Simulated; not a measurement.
# Ho2Sr2H2, r2SCANh: a self-consistent calculation at fixed positions

Program: an electronic-structure code (development build), plane waves with its own PAW datasets. The cell is a known structure type with other elements put in, at an estimated volume. It was generated, and needn't be a real material.

## Input

Lengths are in Å, energies in eV and positions fractional. Keys for the starting density, mixing and convergence are left out.

```yaml
crystal:
  lattice:
    - [4.268021, 0.0, 0.0]
    - [0.0, 4.268021, 0.0]
    - [0.0, 0.0, 7.030482]
  atoms:
    - { symbol: Ho, position: [0.25, 0.25, 0.6526] }
    - { symbol: Ho, position: [0.75, 0.75, 0.3474] }
    - { symbol: Sr, position: [0.25, 0.25, 0.2091] }
    - { symbol: Sr, position: [0.75, 0.75, 0.7909] }
    - { symbol: H, position: [0.75, 0.25, 0.0] }
    - { symbol: H, position: [0.25, 0.75, 0.0] }
kpoints:
  mp_grid: { grid: [3, 3, 2], shift: [0, 0, 0] }
magnetization:
  spin_polarized: false
scf:
  occupations: { method: fermi_dirac }
hamiltonian:
  pseudopotentials: { kind: paw }
  xc: r2scanh
basis:
  ecutwfc: 500
```

## Result

The hybrid ran on the mesh above. Its free energy and density were then corrected to a 4×4×3 mesh, by adding the change that an r2SCAN run showed between the two meshes.

- Free energy: -29789.7831 eV per cell, -4964.9639 eV per atom (its zero depends on the PAW datasets)
- Valence electrons: 64
- Spin: not polarised

Electrons near each atom are the smooth valence density's integral over a sphere (radii in Å: Ho 1.40, Sr 1.40, H 0.66). The spheres may overlap, only waves up to 11 Å⁻¹ are summed, and the values aren't ionic charges.

| Atom | Electrons |
|---|---|
| Ho 1 | 19.00 |
| Ho 2 | 19.00 |
| Sr 3 | 8.21 |
| Sr 4 | 8.21 |
| H 5 | 0.60 |
| H 6 | 0.60 |

Long-wave Fourier components of the smooth valence density, as its integral over the cell times exp(-iG·r), in electrons:

| h k l | d, Å | Re | Im |
|---|---|---|---|
| 0 0 1 | 7.030 | -15.8 | 0.00 |
| 0 1 0 | 4.268 | 0.00 | 0.03 |
| 1 0 0 | 4.268 | 0.00 | -0.03 |
| 0 1 1 | 3.648 | 13.9 | -0.03 |
| 0 1 -1 | 3.648 | -13.9 | -0.02 |
| 1 0 1 | 3.648 | 13.9 | 0.03 |
| 1 0 -1 | 3.648 | -13.9 | 0.03 |
| 0 0 2 | 3.515 | -17.7 | 0.00 |
| 1 1 0 | 3.018 | -34.6 | 0.00 |
| 1 -1 0 | 3.018 | 34.6 | 0.00 |
| 1 1 1 | 2.773 | 13.8 | -0.01 |
| 1 1 -1 | 2.773 | 13.8 | 0.02 |
| 1 -1 1 | 2.773 | -13.8 | -0.02 |
| 1 -1 -1 | 2.773 | -13.8 | 0.02 |

This state isn't known to be the ground state.
